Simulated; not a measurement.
# La4H8, PBE: a self-consistent calculation at fixed positions

Program: an electronic-structure code (development build), plane waves with its own PAW datasets. The cell is a slab in vacuum. It was generated, and needn't be a real material.

## Input

Lengths are in Å, energies in eV and positions fractional. Keys for the starting density, mixing and convergence are left out.

```yaml
crystal:
  lattice:
    - [3.843978, 0.0, 0.0]
    - [1.896044, 3.3417, 0.0]
    - [0.0, 0.0, 21.014659]
  atoms:
    - { symbol: La, position: [0.141902, 0.170129, 0.079479] }
    - { symbol: La, position: [0.542775, 0.49085, 0.2304] }
    - { symbol: La, position: [0.816193, 0.814708, 0.378121] }
    - { symbol: La, position: [0.142344, 0.228624, 0.529822] }
    - { symbol: H, position: [0.514391, 0.50829, 0.114072] }
    - { symbol: H, position: [0.874123, 0.760545, 0.262242] }
    - { symbol: H, position: [0.173756, 0.160551, 0.411088] }
    - { symbol: H, position: [0.542402, 0.480189, 0.555195] }
    - { symbol: H, position: [0.850176, 0.863553, 0.035356] }
    - { symbol: H, position: [0.188801, 0.189957, 0.187314] }
    - { symbol: H, position: [0.47176, 0.525086, 0.332411] }
    - { symbol: H, position: [0.854282, 0.878444, 0.481399] }
kpoints:
  mp_grid: { grid: [5, 5, 1], shift: [0.5, 0.5, 0.0] }
magnetization:
  spin_polarized: false
scf:
  occupations: { method: fermi_dirac }
  lower_state_search: "off"
hamiltonian:
  pseudopotentials: { kind: paw }
  xc: pbe
basis:
  ecutwfc: 420
```

## Result

- Free energy: -25132.6642 eV per cell, -2094.3887 eV per atom (its zero depends on the PAW datasets)
- Energy extrapolated to zero smearing: -25132.5964 eV per cell
- Valence electrons: 52
- k-points at the start of the run: 13
- Spin: not polarised

Electrons near each atom are the smooth valence density's integral over a sphere (radii in Å: La 1.40, H 0.66). The spheres may overlap, only waves up to 11 Å⁻¹ are summed, and the values aren't ionic charges.

| Atom | Electrons |
|---|---|
| La 1 | 8.24 |
| La 2 | 8.29 |
| La 3 | 8.27 |
| La 4 | 8.25 |
| H 5 | 0.70 |
| H 6 | 0.71 |
| H 7 | 0.69 |
| H 8 | 0.71 |
| H 9 | 0.67 |
| H 10 | 0.69 |
| H 11 | 0.71 |
| H 12 | 0.69 |

Long-wave Fourier components of the smooth valence density, as its integral over the cell times exp(-iG·r), in electrons:

| h k l | d, Å | Re | Im |
|---|---|---|---|
| 0 0 1 | 21.015 | -8.79 | -25.2 |
| 0 0 2 | 10.507 | 6.41 | -5.10 |
| 0 0 3 | 7.005 | -5.08 | -3.08 |
| 0 0 4 | 5.254 | 2.12 | -8.80 |
| 0 0 5 | 4.203 | -0.62 | 0.14 |
| 0 0 6 | 3.502 | -7.18 | -14.4 |
| 1 0 0 | 3.343 | 3.01 | -1.07 |
| 0 1 0 | 3.342 | -0.53 | -3.98 |
| 1 1 0 | 3.321 | -2.92 | -4.38 |
| 1 0 1 | 3.302 | 0.86 | -0.30 |
| 1 0 -1 | 3.302 | -4.48 | -4.22 |
| 0 1 1 | 3.300 | 1.52 | 0.81 |
| 0 1 -1 | 3.300 | -1.94 | -4.32 |
| 1 1 1 | 3.280 | 3.72 | -4.17 |

This state isn't known to be the ground state.
